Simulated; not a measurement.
# Se6Cs2Pt, a composed functional: a self-consistent calculation at fixed positions

Program: an electronic-structure code (development build), plane waves with its own PAW datasets. The cell is a known structure type with other elements put in, then strained and with its atoms displaced. It was generated, and needn't be a real material.

## Input

Lengths are in Å, energies in eV and positions fractional. Keys for the starting density, mixing and convergence are left out.

```yaml
crystal:
  lattice:
    - [-0.114777, 4.949013, 5.02813]
    - [4.916189, -0.063596, 4.97695]
    - [4.863201, 4.844844, -0.010607]
  atoms:
    - { symbol: Se, position: [0.25095, 0.215105, 0.757955] }
    - { symbol: Se, position: [0.729987, 0.785187, 0.260102] }
    - { symbol: Se, position: [0.763547, 0.258423, 0.236074] }
    - { symbol: Se, position: [0.24709, 0.750954, 0.749695] }
    - { symbol: Se, position: [0.233746, 0.753312, 0.24279] }
    - { symbol: Se, position: [0.785303, 0.221779, 0.743286] }
    - { symbol: Cs, position: [0.22296, 0.269764, 0.247948] }
    - { symbol: Cs, position: [0.752227, 0.741707, 0.744004] }
    - { symbol: Pt, position: [0.969217, 0.020314, 0.022356] }
kpoints:
  mp_grid: { grid: [3, 3, 3], shift: [0.0, 0.0, 0.0] }
magnetization:
  spin_polarized: false
scf:
  occupations: { method: fermi_dirac }
  lower_state_search: "off"
hamiltonian:
  pseudopotentials: { kind: paw }
  xc: { exchange: rpbe, correlation: lda }
basis:
  ecutwfc: 420
```

## Result

- Free energy: -57194.8980 eV per cell, -6354.9887 eV per atom (its zero depends on the PAW datasets)
- Energy extrapolated to zero smearing: -57194.7269 eV per cell
- Valence electrons: 132
- k-points at the start of the run: 14
- Spin: not polarised

Electrons near each atom are the smooth valence density's integral over a sphere (radii in Å: Se 1.40, Cs 1.40, Pt 1.40). The spheres may overlap, only waves up to 11 Å⁻¹ are summed, and the values aren't ionic charges.

| Atom | Electrons |
|---|---|
| Se 1 | 14.95 |
| Se 2 | 14.99 |
| Se 3 | 15.14 |
| Se 4 | 14.81 |
| Se 5 | 14.94 |
| Se 6 | 15.05 |
| Cs 7 | 6.78 |
| Cs 8 | 6.79 |
| Pt 9 | 17.52 |

Long-wave Fourier components of the smooth valence density, as its integral over the cell times exp(-iG·r), in electrons:

| h k l | d, Å | Re | Im |
|---|---|---|---|
| 1 0 0 | 5.833 | 20.6 | 2.62 |
| 0 1 0 | 5.754 | 22.5 | -1.67 |
| 0 0 1 | 5.670 | 16.1 | -2.10 |
| 1 1 1 | 5.654 | 20.8 | -0.98 |
| 1 1 0 | 5.007 | 30.4 | -2.34 |
| 0 1 1 | 4.945 | 28.7 | -2.39 |
| 1 0 1 | 4.926 | 30.6 | 0.41 |
| 1 -1 0 | 3.551 | -4.49 | 9.51 |
| 1 0 -1 | 3.540 | -4.52 | 1.12 |
| 2 1 1 | 3.526 | -3.31 | -0.15 |
| 0 1 -1 | 3.498 | -3.29 | -4.19 |
| 1 2 1 | 3.497 | -2.64 | 2.20 |
| 1 1 2 | 3.432 | -4.51 | -6.27 |
| 2 1 0 | 3.038 | 15.8 | 2.05 |

This state isn't known to be the ground state.
